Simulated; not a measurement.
# RuTi, PBE with spin-orbit coupling: a self-consistent calculation at fixed positions

Program: an electronic-structure code (development build), plane waves with its own PAW datasets. The cell matches entry 1537946 of the Crystallography Open Database, at 0.967 times its volume per atom.

## Input

Lengths are in Å, energies in eV and positions fractional. Keys for the starting density, mixing and convergence are left out.

```yaml
crystal:
  lattice:
    - [3.036152, 0.0, 0.0]
    - [0.0, 3.036152, 0.0]
    - [0.0, 0.0, 3.036152]
  atoms:
    - { symbol: Ru, position: [0.0, 0.0, 0.0] }
    - { symbol: Ti, position: [0.5, 0.5, 0.5] }
kpoints:
  mp_grid: { grid: [6, 6, 6], shift: [0.0, 0.0, 0.0] }
magnetization:
  noncollinear: true
  spin_orbit: true
scf:
  occupations: { method: cold, width: 0.0101 }
hamiltonian:
  pseudopotentials: { kind: paw_fr }
  xc: pbe
basis:
  ecutwfc: 420
```

## Result

- Free energy: -8381.4241 eV per cell, -4190.7120 eV per atom (its zero depends on the PAW datasets)
- Energy extrapolated to zero smearing: -8381.4240 eV per cell
- Valence electrons: 28
- k-points at the start of the run: 20
- Spin: spinor wavefunctions, with every site's spin moment under 0.01 μB

Electrons near each atom are the smooth valence density's integral over a sphere (radii in Å: Ru 1.40, Ti 1.40). The spheres may overlap, only waves up to 11 Å⁻¹ are summed, and the values aren't ionic charges.

| Atom | Electrons |
|---|---|
| Ru 1 | 15.40 |
| Ti 2 | 11.35 |

Long-wave Fourier components of the smooth valence density, as its integral over the cell times exp(-iG·r), in electrons:

| h k l | d, Å | Re | Im |
|---|---|---|---|
| 0 0 1 | 3.036 | 2.40 | 0.00 |
| 0 1 0 | 3.036 | 2.40 | 0.00 |
| 1 0 0 | 3.036 | 2.40 | 0.00 |
| 0 1 1 | 2.147 | 11.6 | 0.00 |
| 0 1 -1 | 2.147 | 11.6 | 0.00 |
| 1 0 1 | 2.147 | 11.6 | 0.00 |
| 1 0 -1 | 2.147 | 11.6 | 0.00 |
| 1 1 0 | 2.147 | 11.6 | 0.00 |
| 1 -1 0 | 2.147 | 11.6 | 0.00 |
| 1 1 1 | 1.753 | 0.50 | 0.00 |
| 1 1 -1 | 1.753 | 0.50 | 0.00 |
| 1 -1 1 | 1.753 | 0.50 | 0.00 |
| 1 -1 -1 | 1.753 | 0.50 | 0.00 |
| 0 0 2 | 1.518 | 6.20 | 0.00 |

This state isn't known to be the ground state.
